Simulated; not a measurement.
# RbO3Ba, HSE06 with spin-orbit coupling: a self-consistent calculation at fixed positions

Program: an electronic-structure code (development build), plane waves with its own PAW datasets. The cell is a known structure type with other elements put in, at an estimated volume. It was generated, and needn't be a real material.

## Input

Lengths are in Å, energies in eV and positions fractional. Keys for the starting density, mixing and convergence are left out.

```yaml
crystal:
  lattice:
    - [4.578942, 0.0, 0.0]
    - [0.0, 4.578942, 0.0]
    - [0.0, 0.0, 4.578942]
  atoms:
    - { symbol: Rb, position: [0.5, 0.5, 0.5] }
    - { symbol: O, position: [0.5, 0.0, 0.0] }
    - { symbol: O, position: [0.0, 0.5, 0.0] }
    - { symbol: O, position: [0.0, 0.0, 0.5] }
    - { symbol: Ba, position: [0.0, 0.0, 0.0] }
kpoints:
  mp_grid: { grid: [2, 2, 2], shift: [0, 0, 0] }
magnetization:
  noncollinear: true
  spin_orbit: true
scf:
  occupations: { method: fermi_dirac, width: 0.0748 }
hamiltonian:
  pseudopotentials: { kind: paw_fr }
  xc: hse06
basis:
  ecutwfc: 420
```

## Result

The hybrid ran on the mesh above. Its free energy and density were then corrected to a 4×4×4 mesh, by adding the change that a PBE run showed between the two meshes.

- Free energy: -10918.8603 eV per cell, -2183.7721 eV per atom (its zero depends on the PAW datasets)
- Valence electrons: 37
- k-points at the start of the run: 4
- Spin: spinor wavefunctions, with every site's spin moment under 0.01 μB

Electrons near each atom are the smooth valence density's integral over a sphere (radii in Å: Rb 1.40, O 0.95, Ba 1.40). The spheres may overlap, only waves up to 11 Å⁻¹ are summed, and the values aren't ionic charges.

| Atom | Electrons |
|---|---|
| Rb 1 | 7.45 |
| O 2 | 5.49 |
| O 3 | 5.49 |
| O 4 | 5.49 |
| Ba 5 | 7.63 |

Long-wave Fourier components of the smooth valence density, as its integral over the cell times exp(-iG·r), in electrons:

| h k l | d, Å | Re | Im |
|---|---|---|---|
| 0 0 1 | 4.579 | 5.18 | 0.00 |
| 0 1 0 | 4.579 | 5.18 | 0.00 |
| 1 0 0 | 4.579 | 5.18 | 0.00 |
| 0 1 1 | 3.238 | 3.71 | 0.00 |
| 0 1 -1 | 3.238 | 3.71 | 0.00 |
| 1 0 1 | 3.238 | 3.71 | 0.00 |
| 1 0 -1 | 3.238 | 3.71 | 0.00 |
| 1 1 0 | 3.238 | 3.71 | 0.00 |
| 1 -1 0 | 3.238 | 3.71 | 0.00 |
| 1 1 1 | 2.644 | -13.1 | 0.00 |
| 1 1 -1 | 2.644 | -13.1 | 0.00 |
| 1 -1 1 | 2.644 | -13.1 | 0.00 |
| 1 -1 -1 | 2.644 | -13.1 | 0.00 |
| 0 0 2 | 2.289 | 14.9 | 0.00 |

This state isn't known to be the ground state.
